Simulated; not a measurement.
# Ir4Cd12, PBE: a self-consistent calculation at fixed positions

Program: an electronic-structure code (development build), plane waves with its own PAW datasets. The cell is a slab in vacuum. It was generated, and needn't be a real material.

## Input

Lengths are in Å, energies in eV and positions fractional. Keys for the starting density, mixing and convergence are left out.

```yaml
crystal:
  lattice:
    - [4.52085, 0.0, 0.0]
    - [-2.566329, -9.319575, 0.0]
    - [0.0, 0.0, 17.719072]
  atoms:
    - { symbol: Ir, position: [0.123476, 0.255163, 0.01715] }
    - { symbol: Ir, position: [0.171816, 0.341125, 0.247168] }
    - { symbol: Ir, position: [0.889658, 0.799449, 0.068955] }
    - { symbol: Ir, position: [0.938381, 0.902113, 0.309255] }
    - { symbol: Cd, position: [0.03795, 0.080236, 0.156842] }
    - { symbol: Cd, position: [0.072601, 0.19345, 0.393205] }
    - { symbol: Cd, position: [0.517336, 0.019174, 0.040105] }
    - { symbol: Cd, position: [0.543543, 0.140618, 0.268985] }
    - { symbol: Cd, position: [0.236291, 0.547797, 0.102388] }
    - { symbol: Cd, position: [0.331628, 0.664982, 0.335725] }
    - { symbol: Cd, position: [0.776123, 0.602737, 0.210958] }
    - { symbol: Cd, position: [0.823982, 0.717645, 0.453307] }
    - { symbol: Cd, position: [0.652656, 0.319229, 0.123682] }
    - { symbol: Cd, position: [0.685518, 0.423084, 0.354277] }
    - { symbol: Cd, position: [0.427461, 0.834747, 0.197163] }
    - { symbol: Cd, position: [0.476634, 0.940848, 0.422061] }
kpoints:
  mp_grid: { grid: [4, 2, 1], shift: [0.0, 0.0, 0.0] }
magnetization:
  spin_polarized: false
scf:
  occupations: { method: fermi_dirac }
  lower_state_search: "off"
hamiltonian:
  pseudopotentials: { kind: paw }
  xc: pbe
basis:
  ecutwfc: 420
```

## Result

- Free energy: -146784.3253 eV per cell, -9174.0203 eV per atom (its zero depends on the PAW datasets)
- Energy extrapolated to zero smearing: -146784.1104 eV per cell
- Valence electrons: 308
- k-points at the start of the run: 6
- Spin: not polarised

Electrons near each atom are the smooth valence density's integral over a sphere (radii in Å: Ir 1.40, Cd 1.40). The spheres may overlap, only waves up to 11 Å⁻¹ are summed, and the values aren't ionic charges.

| Atom | Electrons |
|---|---|
| Ir 1 | 15.51 |
| Ir 2 | 15.63 |
| Ir 3 | 15.49 |
| Ir 4 | 15.60 |
| Cd 5 | 18.69 |
| Cd 6 | 18.60 |
| Cd 7 | 18.58 |
| Cd 8 | 18.69 |
| Cd 9 | 18.59 |
| Cd 10 | 18.65 |
| Cd 11 | 18.64 |
| Cd 12 | 18.61 |
| Cd 13 | 18.65 |
| Cd 14 | 18.64 |
| Cd 15 | 18.64 |
| Cd 16 | 18.62 |

Long-wave Fourier components of the smooth valence density, as its integral over the cell times exp(-iG·r), in electrons:

| h k l | d, Å | Re | Im |
|---|---|---|---|
| 0 0 1 | 17.719 | 20.9 | -205 |
| 0 1 0 | 9.320 | 18.6 | 0.30 |
| 0 0 2 | 8.860 | -20.2 | -5.48 |
| 0 1 1 | 8.248 | 1.81 | -27.1 |
| 0 1 -1 | 8.248 | 2.86 | -19.9 |
| 0 1 2 | 6.421 | 11.4 | 9.19 |
| 0 1 -2 | 6.421 | 22.1 | 0.11 |
| 0 0 3 | 5.906 | 15.4 | -58.4 |
| 0 1 3 | 4.989 | 11.9 | -28.9 |
| 0 1 -3 | 4.989 | -0.19 | -12.8 |
| 0 2 0 | 4.660 | -18.4 | -5.67 |
| 0 2 1 | 4.507 | 4.85 | 7.82 |
| 0 2 -1 | 4.507 | 14.4 | -7.25 |
| 0 0 4 | 4.430 | -19.1 | -4.75 |

This state isn't known to be the ground state.
